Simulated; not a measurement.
# NbZnSr2O6, r2SCAN: a self-consistent calculation at fixed positions

Program: an electronic-structure code (development build), plane waves with its own PAW datasets. The cell is a known structure type with other elements put in, then strained and with its atoms displaced. It was generated, and needn't be a real material.

## Input

Lengths are in Å, energies in eV and positions fractional. Keys for the starting density, mixing and convergence are left out.

```yaml
crystal:
  lattice:
    - [-0.066102, 3.929386, 3.899659]
    - [3.664663, -0.078248, 3.911804]
    - [3.625671, 3.90254, -0.039256]
  atoms:
    - { symbol: Nb, position: [0.999286, 0.033809, 0.96265] }
    - { symbol: Zn, position: [0.515883, 0.500545, 0.475962] }
    - { symbol: Sr, position: [0.232221, 0.258711, 0.243095] }
    - { symbol: Sr, position: [0.742509, 0.746982, 0.73536] }
    - { symbol: O, position: [0.742327, 0.233895, 0.252425] }
    - { symbol: O, position: [0.254753, 0.740915, 0.236981] }
    - { symbol: O, position: [0.260876, 0.733944, 0.753979] }
    - { symbol: O, position: [0.736056, 0.263335, 0.737845] }
    - { symbol: O, position: [0.276524, 0.25532, 0.726089] }
    - { symbol: O, position: [0.761168, 0.759366, 0.231303] }
kpoints:
  mp_grid: { grid: [4, 4, 4], shift: [0.5, 0.0, 0.0] }
magnetization:
  spin_polarized: false
scf:
  occupations: { method: fermi_dirac }
  lower_state_search: "off"
hamiltonian:
  pseudopotentials: { kind: paw }
  xc: r2scan
basis:
  ecutwfc: 500
```

## Result

- Free energy: -18420.3963 eV per cell, -1842.0396 eV per atom (its zero depends on the PAW datasets)
- Energy extrapolated to zero smearing: -18420.3395 eV per cell
- Valence electrons: 81
- k-points at the start of the run: 32
- Spin: not polarised

Electrons near each atom are the smooth valence density's integral over a sphere (radii in Å: Nb 1.40, Zn 1.40, Sr 1.40, O 0.95). The spheres may overlap, only waves up to 11 Å⁻¹ are summed, and the values aren't ionic charges.

| Atom | Electrons |
|---|---|
| Nb 1 | 12.54 |
| Zn 2 | 12.94 |
| Sr 3 | 8.08 |
| Sr 4 | 8.10 |
| O 5 | 5.90 |
| O 6 | 5.73 |
| O 7 | 5.82 |
| O 8 | 5.82 |
| O 9 | 5.80 |
| O 10 | 5.76 |

Long-wave Fourier components of the smooth valence density, as its integral over the cell times exp(-iG·r), in electrons:

| h k l | d, Å | Re | Im |
|---|---|---|---|
| 0 1 0 | 4.490 | -2.00 | -1.79 |
| 1 0 0 | 4.475 | -1.99 | 1.08 |
| 0 0 1 | 4.429 | -1.26 | 0.55 |
| 1 1 1 | 4.371 | 0.27 | -0.10 |
| 1 0 1 | 3.954 | 15.9 | -0.57 |
| 1 1 0 | 3.925 | 15.9 | -0.67 |
| 0 1 1 | 3.677 | 15.7 | 1.69 |
| 0 1 -1 | 2.804 | 13.4 | -1.27 |
| 2 1 1 | 2.767 | 13.7 | 2.25 |
| 1 -1 0 | 2.731 | 13.5 | 1.31 |
| 1 0 -1 | 2.693 | 13.2 | -1.61 |
| 1 2 1 | 2.674 | 13.2 | 0.02 |
| 1 1 2 | 2.656 | 12.7 | 3.59 |
| 1 -1 1 | 2.392 | -1.68 | 2.08 |

This state isn't known to be the ground state.
